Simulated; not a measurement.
# Si8Ir8Be4, a composed functional: a self-consistent calculation at fixed positions

Program: an electronic-structure code (development build), plane waves with its own PAW datasets. The cell is disordered. It was generated, and needn't be a real material.

## Input

Lengths are in Å, energies in eV and positions fractional. Keys for the starting density, mixing and convergence are left out.

```yaml
crystal:
  lattice:
    - [7.245202, 0.866227, -0.67212]
    - [1.53406, 6.189845, 1.141847]
    - [-0.489296, 0.103579, 6.545381]
  atoms:
    - { symbol: Si, position: [0.838054, 0.035539, 0.499258] }
    - { symbol: Si, position: [0.647293, 0.738674, 0.004251] }
    - { symbol: Si, position: [0.771424, 0.754034, 0.704404] }
    - { symbol: Si, position: [0.454975, 0.531899, 0.975863] }
    - { symbol: Si, position: [0.517596, 0.053043, 0.466536] }
    - { symbol: Si, position: [0.980816, 0.656662, 0.102405] }
    - { symbol: Si, position: [0.784281, 0.010313, 0.903996] }
    - { symbol: Si, position: [0.368445, 0.497605, 0.295103] }
    - { symbol: Ir, position: [0.154477, 0.451685, 0.876868] }
    - { symbol: Ir, position: [0.692646, 0.516705, 0.467951] }
    - { symbol: Ir, position: [0.496074, 0.115339, 0.075446] }
    - { symbol: Ir, position: [0.189014, 0.848629, 0.704244] }
    - { symbol: Ir, position: [0.068616, 0.483984, 0.478903] }
    - { symbol: Ir, position: [0.481665, 0.334656, 0.684933] }
    - { symbol: Ir, position: [0.795517, 0.268582, 0.14028] }
    - { symbol: Ir, position: [0.177449, 0.193223, 0.245932] }
    - { symbol: Be, position: [0.100357, 0.968276, 0.014609] }
    - { symbol: Be, position: [0.78271, 0.813964, 0.29549] }
    - { symbol: Be, position: [0.40106, 0.827538, 0.261538] }
    - { symbol: Be, position: [0.060532, 0.853811, 0.325001] }
kpoints:
  mp_grid: { grid: [3, 3, 3], shift: [0.5, 0.5, 0.0] }
magnetization:
  spin_polarized: false
scf:
  occupations: { method: gaussian, width: 0.1426 }
  lower_state_search: "off"
hamiltonian:
  pseudopotentials: { kind: paw }
  xc: { exchange: { slater: 0.67, rpbe: 0.33 }, correlation: pbesol }
basis:
  ecutwfc: 420
```

## Result

- Free energy: -98941.1725 eV per cell, -4947.0586 eV per atom (its zero depends on the PAW datasets)
- Energy extrapolated to zero smearing: -98941.1142 eV per cell
- Valence electrons: 176
- k-points at the start of the run: 14
- Spin: not polarised

Electrons near each atom are the smooth valence density's integral over a sphere (radii in Å: Si 1.40, Ir 1.40, Be 1.31). The spheres may overlap, only waves up to 11 Å⁻¹ are summed, and the values aren't ionic charges.

| Atom | Electrons |
|---|---|
| Si 1 | 3.84 |
| Si 2 | 4.03 |
| Si 3 | 3.95 |
| Si 4 | 4.17 |
| Si 5 | 3.89 |
| Si 6 | 4.21 |
| Si 7 | 4.10 |
| Si 8 | 3.74 |
| Ir 9 | 16.16 |
| Ir 10 | 16.02 |
| Ir 11 | 16.34 |
| Ir 12 | 15.84 |
| Ir 13 | 16.10 |
| Ir 14 | 16.14 |
| Ir 15 | 16.09 |
| Ir 16 | 16.18 |
| Be 17 | 2.11 |
| Be 18 | 2.74 |
| Be 19 | 2.29 |
| Be 20 | 2.37 |

Long-wave Fourier components of the smooth valence density, as its integral over the cell times exp(-iG·r), in electrons:

| h k l | d, Å | Re | Im |
|---|---|---|---|
| 1 0 0 | 6.717 | 0.97 | -11.9 |
| 0 0 1 | 6.280 | -2.29 | -4.50 |
| 0 1 0 | 5.929 | -23.1 | -32.0 |
| 1 1 0 | 5.586 | -9.39 | 10.9 |
| 1 0 -1 | 5.251 | -23.6 | 2.25 |
| 0 1 1 | 4.957 | -1.16 | -23.8 |
| 1 1 1 | 4.243 | -27.8 | 25.1 |
| 1 0 1 | 4.125 | 8.72 | -7.41 |
| 1 1 -1 | 4.108 | 19.1 | -1.32 |
| 0 1 -1 | 3.866 | 39.8 | -4.24 |
| 1 -1 0 | 3.802 | -11.0 | -14.6 |
| 1 -1 -1 | 3.775 | -17.7 | 12.5 |
| 2 1 0 | 3.536 | 3.61 | 6.71 |
| 2 0 0 | 3.359 | -6.76 | -30.4 |

This state isn't known to be the ground state.
